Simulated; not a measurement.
# Li2HfBi2, r2SCAN: a self-consistent calculation at fixed positions

Program: an electronic-structure code (development build), plane waves with its own PAW datasets. The cell is a crystal's, with a point defect. It was generated, and needn't be a real material.

## Input

Lengths are in Å, energies in eV and positions fractional. Keys for the starting density, mixing and convergence are left out.

```yaml
crystal:
  lattice:
    - [2.260205, 3.833403, 0.035784]
    - [-2.274303, 3.841543, 0.023894]
    - [0.019001, 0.055063, 7.302883]
  atoms:
    - { symbol: Li, position: [0.4089, 0.27309, 0.668999] }
    - { symbol: Li, position: [0.989451, 0.976339, 0.498534] }
    - { symbol: Hf, position: [0.025674, 0.978746, 0.011649] }
    - { symbol: Bi, position: [0.333293, 0.358753, 0.229012] }
    - { symbol: Bi, position: [0.759722, 0.671502, 0.730444] }
kpoints:
  mp_grid: { grid: [5, 5, 3], shift: [0.5, 0.5, 0.5] }
magnetization:
  spin_polarized: false
scf:
  occupations: { method: fermi_dirac }
  lower_state_search: "off"
hamiltonian:
  pseudopotentials: { kind: paw }
  xc: r2scan
basis:
  ecutwfc: 500
```

## Result

- Free energy: -40966.6586 eV per cell, -8193.3317 eV per atom (its zero depends on the PAW datasets)
- Energy extrapolated to zero smearing: -40966.6522 eV per cell
- Valence electrons: 62
- k-points at the start of the run: 38
- Spin: not polarised

Electrons near each atom are the smooth valence density's integral over a sphere (radii in Å: Li 1.40, Hf 1.40, Bi 1.40). The spheres may overlap, only waves up to 11 Å⁻¹ are summed, and the values aren't ionic charges.

| Atom | Electrons |
|---|---|
| Li 1 | 2.95 |
| Li 2 | 2.55 |
| Hf 3 | 23.63 |
| Bi 4 | 12.99 |
| Bi 5 | 13.08 |

Long-wave Fourier components of the smooth valence density, as its integral over the cell times exp(-iG·r), in electrons:

| h k l | d, Å | Re | Im |
|---|---|---|---|
| 0 0 1 | 7.302 | 20.0 | 0.55 |
| 0 1 0 | 3.910 | 10.3 | 2.01 |
| 1 0 0 | 3.898 | 15.5 | -2.81 |
| 1 1 0 | 3.837 | 8.25 | 6.96 |
| 0 0 2 | 3.651 | 1.39 | -9.39 |
| 1 0 1 | 3.456 | 0.50 | -2.54 |
| 0 1 1 | 3.452 | 3.40 | 1.04 |
| 0 1 -1 | 3.442 | 29.5 | 1.40 |
| 1 0 -1 | 3.421 | 32.6 | -7.01 |
| 1 1 1 | 3.418 | 28.2 | -7.30 |
| 1 1 -1 | 3.376 | 7.24 | 6.80 |
| 1 0 2 | 2.681 | 19.9 | -3.09 |
| 0 1 2 | 2.673 | 23.6 | 2.38 |
| 1 1 2 | 2.666 | 28.3 | -3.83 |

This state isn't known to be the ground state.
